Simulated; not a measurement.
# K3Ag3As2, a composed functional: a self-consistent calculation at fixed positions

Program: an electronic-structure code (development build), plane waves with its own PAW datasets. The cell is strained, with displaced atoms. It was generated, and needn't be a real material.

## Input

Lengths are in Å, energies in eV and positions fractional. Keys for the starting density, mixing and convergence are left out.

```yaml
crystal:
  lattice:
    - [2.989532, 5.157117, 0.135613]
    - [-3.058328, 5.196837, 0.335527]
    - [-3.272912, 2.068692, 7.478873]
  atoms:
    - { symbol: K, position: [0.486838, 0.029215, 0.50139] }
    - { symbol: Ag, position: [0.530601, 0.482584, 0.995289] }
    - { symbol: Ag, position: [0.956626, 0.530523, 0.985914] }
    - { symbol: Ag, position: [0.489824, 0.064841, 0.999327] }
    - { symbol: K, position: [0.027405, 0.808765, 0.303696] }
    - { symbol: K, position: [0.930352, 0.112792, 0.724854] }
    - { symbol: As, position: [0.741683, 0.46672, 0.272825] }
    - { symbol: As, position: [0.266772, 0.490304, 0.782467] }
kpoints:
  mp_grid: { grid: [4, 4, 3], shift: [0.5, 0.5, 0.5] }
magnetization:
  spin_polarized: false
scf:
  occupations: { method: fermi_dirac, width: 0.0398 }
  lower_state_search: "off"
hamiltonian:
  pseudopotentials: { kind: paw }
  xc: { exchange: { pbe: 0.77, rpbe: 0.23 }, correlation: pbe }
basis:
  ecutwfc: 420
```

## Result

- Free energy: -37109.0676 eV per cell, -4638.6335 eV per atom (its zero depends on the PAW datasets)
- Energy extrapolated to zero smearing: -37109.0676 eV per cell
- Valence electrons: 114
- k-points at the start of the run: 24
- Spin: not polarised

Electrons near each atom are the smooth valence density's integral over a sphere (radii in Å: K 1.40, Ag 1.40, As 1.40). The spheres may overlap, only waves up to 11 Å⁻¹ are summed, and the values aren't ionic charges.

| Atom | Electrons |
|---|---|
| K 1 | 7.81 |
| Ag 2 | 18.22 |
| Ag 3 | 18.13 |
| Ag 4 | 18.46 |
| K 5 | 7.85 |
| K 6 | 7.88 |
| As 7 | 14.01 |
| As 8 | 14.75 |

Long-wave Fourier components of the smooth valence density, as its integral over the cell times exp(-iG·r), in electrons:

| h k l | d, Å | Re | Im |
|---|---|---|---|
| 0 0 1 | 7.267 | 41.9 | 2.36 |
| 0 1 1 | 5.209 | -18.1 | -4.09 |
| 1 0 0 | 5.038 | -12.2 | 7.69 |
| 1 1 0 | 4.925 | -7.83 | 7.95 |
| 1 1 1 | 4.834 | -28.1 | 4.22 |
| 1 0 -1 | 4.707 | -33.3 | 2.58 |
| 0 1 0 | 4.541 | -27.4 | -7.64 |
| 0 1 2 | 3.981 | 2.09 | -15.0 |
| 1 0 1 | 3.739 | 6.91 | 2.12 |
| 0 0 2 | 3.633 | 16.7 | 13.0 |
| 1 1 -1 | 3.591 | 5.66 | 4.96 |
| 1 1 2 | 3.487 | -33.7 | 0.20 |
| 1 0 -2 | 3.357 | -28.5 | 0.18 |
| 0 1 -1 | 3.194 | -27.3 | -4.78 |

This state isn't known to be the ground state.
